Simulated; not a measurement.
# Ni8P4CeYb, r2SCAN +U: a self-consistent calculation at fixed positions

Program: an electronic-structure code (development build), plane waves with its own PAW datasets. The cell is a crystal's, with a point defect. It was generated, and needn't be a real material.

## Input

Lengths are in Å, energies in eV and positions fractional. Keys for the starting density, mixing and convergence are left out.

```yaml
crystal:
  lattice:
    - [7.129493, 0.002163, 0.029645]
    - [0.002163, 7.182884, 0.010312]
    - [0.015082, 0.005246, 3.637115]
  atoms:
    - { symbol: Ni, position: [0.343482, 0.107067, 0.957385] }
    - { symbol: Ni, position: [0.408103, 0.83237, 0.501062] }
    - { symbol: Ni, position: [0.662692, 0.900225, 0.925293] }
    - { symbol: Ni, position: [0.61845, 0.170077, 0.519462] }
    - { symbol: Ni, position: [0.852253, 0.380292, 0.447086] }
    - { symbol: Ni, position: [0.904484, 0.672376, 0.997992] }
    - { symbol: Ni, position: [0.173551, 0.554536, 0.548919] }
    - { symbol: Ni, position: [0.092314, 0.371307, 0.002148] }
    - { symbol: P, position: [0.204549, 0.792121, 0.008574] }
    - { symbol: P, position: [0.701554, 0.72679, 0.5346] }
    - { symbol: P, position: [0.789543, 0.213488, 0.003522] }
    - { symbol: P, position: [0.293411, 0.279209, 0.458056] }
    - { symbol: Ce, position: [0.029345, 0.004473, 0.497874] }
    - { symbol: Yb, position: [0.50356, 0.476536, 0.030304] }
kpoints:
  mp_grid: { grid: [3, 3, 5], shift: [0.0, 0.0, 0.5] }
magnetization:
  spin_polarized: false
scf:
  occupations: { method: gaussian, width: 0.0898 }
hamiltonian:
  pseudopotentials: { kind: paw }
  xc: r2scan
  hubbard:
    projectors: all-electron-ortho-atomic
    sites:
      - { species: Ce, l: f, u_eff: 3.65 }
      - { species: Ni, l: d, u_eff: 3.78 }
      - { species: Yb, l: f, u_eff: 4.66 }
basis:
  ecutwfc: 500
```

## Result

- Free energy: -70186.4891 eV per cell, -5013.3206 eV per atom (its zero depends on the PAW datasets)
- Energy extrapolated to zero smearing: -70186.4651 eV per cell
- Valence electrons: 200
- k-points at the start of the run: 23
- Spin: not polarised

Electrons near each atom are the smooth valence density's integral over a sphere (radii in Å: Ni 1.38, P 1.39, Ce 1.40, Yb 1.40). The spheres may overlap, only waves up to 11 Å⁻¹ are summed, and the values aren't ionic charges.

| Atom | Electrons |
|---|---|
| Ni 1 | 18.08 |
| Ni 2 | 18.02 |
| Ni 3 | 18.28 |
| Ni 4 | 18.18 |
| Ni 5 | 18.20 |
| Ni 6 | 17.96 |
| Ni 7 | 18.12 |
| Ni 8 | 18.15 |
| P 9 | 4.97 |
| P 10 | 5.39 |
| P 11 | 5.30 |
| P 12 | 5.26 |
| Ce 13 | 9.44 |
| Yb 14 | 22.28 |

Eigenvalues of the Hubbard occupation matrices (for one spin):

- Ni 1 3d: 0.83 0.90 0.92 0.93 0.93
- Ni 2 3d: 0.82 0.88 0.91 0.94 0.94
- Ni 3 3d: 0.84 0.89 0.91 0.93 0.94
- Ni 4 3d: 0.84 0.89 0.91 0.93 0.94
- Ni 5 3d: 0.85 0.89 0.90 0.93 0.94
- Ni 6 3d: 0.84 0.89 0.91 0.93 0.93
- Ni 7 3d: 0.82 0.88 0.92 0.94 0.94
- Ni 8 3d: 0.86 0.87 0.91 0.93 0.93
- Ce 13 4f: 0.02 0.03 0.04 0.04 0.05 0.08 0.12
- Yb 14 4f: 0.97 0.98 0.98 0.99 0.99 0.99 0.99

Long-wave Fourier components of the smooth valence density, as its integral over the cell times exp(-iG·r), in electrons:

| h k l | d, Å | Re | Im |
|---|---|---|---|
| 0 1 0 | 7.183 | -15.8 | -7.50 |
| 1 0 0 | 7.129 | -11.3 | 0.09 |
| 1 1 0 | 5.061 | -26.9 | 5.49 |
| 1 -1 0 | 5.059 | -26.8 | 5.54 |
| 0 0 1 | 3.637 | 11.6 | 8.36 |
| 0 2 0 | 3.591 | 10.1 | 13.2 |
| 2 0 0 | 3.565 | 8.62 | -1.66 |
| 1 0 1 | 3.251 | 0.60 | -4.01 |
| 0 1 1 | 3.248 | -13.3 | 15.1 |
| 0 1 -1 | 3.241 | -0.51 | -8.19 |
| 1 0 -1 | 3.229 | -5.05 | 4.91 |
| 1 2 0 | 3.208 | -15.4 | -13.4 |
| 1 -2 0 | 3.207 | 4.94 | -14.4 |
| 2 1 0 | 3.194 | -26.4 | 3.80 |

This state isn't known to be the ground state.
